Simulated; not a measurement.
# Al4I2La4, PBE: a self-consistent calculation at fixed positions

Program: an electronic-structure code (development build), plane waves with its own PAW datasets. The cell matches entry 1535086 of the Crystallography Open Database, at 0.998 times its volume per atom.

## Input

Lengths are in Å, energies in eV and positions fractional. Keys for the starting density, mixing and convergence are left out.

```yaml
crystal:
  lattice:
    - [4.368856, 0.0, 0.0]
    - [-2.184428, 3.783541, 0.0]
    - [0.0, 0.0, 17.593145]
  atoms:
    - { symbol: Al, position: [0.6667, 0.3333, 0.006] }
    - { symbol: Al, position: [0.3334, 0.6667, 0.506] }
    - { symbol: Al, position: [0.6667, 0.3333, 0.494] }
    - { symbol: Al, position: [0.3333, 0.6666, 0.994] }
    - { symbol: I, position: [0.3333, 0.6667, 0.25] }
    - { symbol: I, position: [0.6666, 0.3333, 0.75] }
    - { symbol: La, position: [0.0, 0.0, 0.11982] }
    - { symbol: La, position: [0.0, 0.0, 0.61982] }
    - { symbol: La, position: [0.0, 0.0, 0.38018] }
    - { symbol: La, position: [0.0, 0.0, 0.88018] }
kpoints:
  mp_grid: { grid: [5, 5, 1], shift: [0.0, 0.0, 0.0] }
magnetization:
  spin_polarized: false
scf:
  occupations: { method: fermi_dirac }
  lower_state_search: "off"
hamiltonian:
  pseudopotentials: { kind: paw }
  xc: pbe
basis:
  ecutwfc: 420
```

## Result

- Free energy: -42184.2171 eV per cell, -4218.4217 eV per atom (its zero depends on the PAW datasets)
- Energy extrapolated to zero smearing: -42184.1208 eV per cell
- Valence electrons: 90
- k-points at the start of the run: 13
- Spin: not polarised

Electrons near each atom are the smooth valence density's integral over a sphere (radii in Å: Al 1.40, I 1.40, La 1.40). The spheres may overlap, only waves up to 11 Å⁻¹ are summed, and the values aren't ionic charges.

| Atom | Electrons |
|---|---|
| Al 1 | 2.25 |
| Al 2 | 2.25 |
| Al 3 | 2.25 |
| Al 4 | 2.25 |
| I 5 | 15.14 |
| I 6 | 15.14 |
| La 7 | 8.21 |
| La 8 | 8.21 |
| La 9 | 8.21 |
| La 10 | 8.21 |

Long-wave Fourier components of the smooth valence density, as its integral over the cell times exp(-iG·r), in electrons:

| h k l | d, Å | Re | Im |
|---|---|---|---|
| 0 0 2 | 8.797 | -18.7 | 0.00 |
| 0 0 4 | 4.398 | 5.71 | 0.00 |
| 0 1 0 | 3.784 | 7.91 | 0.00 |
| 1 0 0 | 3.784 | 7.90 | 0.00 |
| 1 -1 0 | 3.784 | 7.90 | 0.00 |
| 0 1 1 | 3.699 | 20.3 | 0.00 |
| 0 1 -1 | 3.699 | -20.3 | 0.00 |
| 1 0 1 | 3.699 | -20.3 | -0.01 |
| 1 0 -1 | 3.699 | 20.3 | 0.01 |
| 1 -1 1 | 3.699 | 20.3 | 0.01 |
| 1 -1 -1 | 3.699 | -20.3 | -0.01 |
| 0 1 2 | 3.476 | 10.9 | 0.00 |
| 0 1 -2 | 3.476 | 10.9 | 0.00 |
| 1 0 2 | 3.476 | 10.9 | 0.00 |

This state isn't known to be the ground state.
